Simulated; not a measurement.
# CdTlS2Mn2Sb2Pd4, a composed functional: a self-consistent calculation at fixed positions

Program: an electronic-structure code (development build), plane waves with its own PAW datasets. The cell is a stack of two films. It was generated, and needn't be a real material.

## Input

Lengths are in Å, energies in eV and positions fractional. Keys for the starting density, mixing and convergence are left out.

```yaml
crystal:
  lattice:
    - [3.966422, 0.038982, 0.011647]
    - [1.94945, -3.360714, 0.002178]
    - [0.043968, 0.01589, 15.081457]
  atoms:
    - { symbol: Cd, position: [0.008376, 0.894806, 0.305193] }
    - { symbol: Tl, position: [0.992763, 0.897688, 0.134611] }
    - { symbol: S, position: [0.291679, 0.25067, 0.041559] }
    - { symbol: S, position: [0.665368, 0.61118, 0.213514] }
    - { symbol: Mn, position: [0.532882, 0.021128, 0.644617] }
    - { symbol: Mn, position: [0.849943, 0.327351, 0.93479] }
    - { symbol: Sb, position: [0.785444, 0.399826, 0.489825] }
    - { symbol: Sb, position: [0.20686, 0.650064, 0.7904] }
    - { symbol: Pd, position: [0.524366, 0.013064, 0.42247] }
    - { symbol: Pd, position: [0.877939, 0.313344, 0.707299] }
    - { symbol: Pd, position: [0.161762, 0.668197, 0.564969] }
    - { symbol: Pd, position: [0.511028, 0.021038, 0.85127] }
kpoints:
  mp_grid: { grid: [5, 5, 2], shift: [0.0, 0.0, 0.0] }
magnetization:
  spin_polarized: false
scf:
  occupations: { method: gaussian, width: 0.0435 }
  lower_state_search: "off"
hamiltonian:
  pseudopotentials: { kind: paw }
  xc: { exchange: { rpbe: 0.32, slater: 0.68 }, correlation: lda }
basis:
  ecutwfc: 420
```

## Result

- Free energy: -69391.6392 eV per cell, -5782.6366 eV per atom (its zero depends on the PAW datasets)
- Energy extrapolated to zero smearing: -69391.6277 eV per cell
- Valence electrons: 177
- k-points at the start of the run: 26
- Spin: not polarised

Electrons near each atom are the smooth valence density's integral over a sphere (radii in Å: Cd 1.40, Tl 1.40, S 1.32, Mn 1.40, Sb 1.40, Pd 1.40). The spheres may overlap, only waves up to 11 Å⁻¹ are summed, and the values aren't ionic charges.

| Atom | Electrons |
|---|---|
| Cd 1 | 18.97 |
| Tl 2 | 11.61 |
| S 3 | 5.38 |
| S 4 | 5.52 |
| Mn 5 | 14.74 |
| Mn 6 | 14.37 |
| Sb 7 | 13.68 |
| Sb 8 | 13.65 |
| Pd 9 | 17.74 |
| Pd 10 | 17.73 |
| Pd 11 | 17.74 |
| Pd 12 | 17.84 |

Long-wave Fourier components of the smooth valence density, as its integral over the cell times exp(-iG·r), in electrons:

| h k l | d, Å | Re | Im |
|---|---|---|---|
| 0 0 1 | 15.081 | -23.8 | 25.7 |
| 0 0 2 | 7.541 | -6.48 | 9.48 |
| 0 0 3 | 5.027 | -7.38 | 3.30 |
| 0 0 4 | 3.770 | -7.66 | 1.10 |
| 1 0 0 | 3.450 | 10.9 | 11.7 |
| 1 1 0 | 3.391 | 4.43 | 8.11 |
| 0 1 0 | 3.380 | 21.6 | -0.07 |
| 1 0 1 | 3.368 | 7.08 | -14.5 |
| 1 0 -1 | 3.359 | 3.60 | 13.6 |
| 1 1 1 | 3.312 | 10.2 | -20.6 |
| 1 1 -1 | 3.306 | -5.77 | 4.05 |
| 0 1 -1 | 3.299 | -19.8 | 4.26 |
| 0 1 1 | 3.296 | 15.4 | -24.2 |
| 1 0 2 | 3.145 | -16.5 | -7.08 |

This state isn't known to be the ground state.
